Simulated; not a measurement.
# Pa, r2SCAN: a self-consistent calculation at fixed positions

Program: an electronic-structure code (development build), plane waves with its own PAW datasets. The cell is a known structure type with other elements put in, at an estimated volume. It was generated, and needn't be a real material.

## Input

Lengths are in Å, energies in eV and positions fractional. Keys for the starting density, mixing and convergence are left out.

```yaml
crystal:
  lattice:
    - [-1.825921, 1.825921, 1.825921]
    - [1.825921, -1.825921, 1.825921]
    - [1.825921, 1.825921, -1.825921]
  atoms:
    - { symbol: Pa, position: [0.0, 0.0, 0.0] }
kpoints:
  mp_grid: { grid: [7, 7, 7], shift: [0.0, 0.0, 0.0] }
magnetization:
  spin_polarized: false
scf:
  occupations: { method: fermi_dirac }
  lower_state_search: "off"
hamiltonian:
  pseudopotentials: { kind: paw }
  xc: r2scan
basis:
  ecutwfc: 500
```

## Result

- Free energy: -13657.4769 eV per cell, -13657.4769 eV per atom (its zero depends on the PAW datasets)
- Energy extrapolated to zero smearing: -13657.4429 eV per cell
- Valence electrons: 13
- k-points at the start of the run: 20
- Spin: not polarised

Electrons near each atom are the smooth valence density's integral over a sphere (radii in Å: Pa 1.40). The spheres may overlap, only waves up to 11 Å⁻¹ are summed, and the values aren't ionic charges.

| Atom | Electrons |
|---|---|
| Pa 1 | 10.02 |

Long-wave Fourier components of the smooth valence density, as its integral over the cell times exp(-iG·r), in electrons:

| h k l | d, Å | Re | Im |
|---|---|---|---|
| 0 0 1 | 2.582 | 3.33 | 0.00 |
| 0 1 0 | 2.582 | 3.33 | 0.00 |
| 0 1 -1 | 2.582 | 3.33 | 0.00 |
| 1 0 0 | 2.582 | 3.33 | 0.00 |
| 1 0 -1 | 2.582 | 3.33 | 0.00 |
| 1 -1 0 | 2.582 | 3.33 | 0.00 |
| 1 1 -1 | 1.826 | 1.02 | 0.00 |
| 1 -1 1 | 1.826 | 1.02 | 0.00 |
| 1 -1 -1 | 1.826 | 1.02 | 0.00 |
| 0 1 1 | 1.491 | 0.19 | 0.00 |
| 0 1 -2 | 1.491 | 0.19 | 0.00 |
| 0 2 -1 | 1.491 | 0.19 | 0.00 |
| 1 0 1 | 1.491 | 0.19 | 0.00 |
| 1 0 -2 | 1.491 | 0.19 | 0.00 |

This state isn't known to be the ground state.
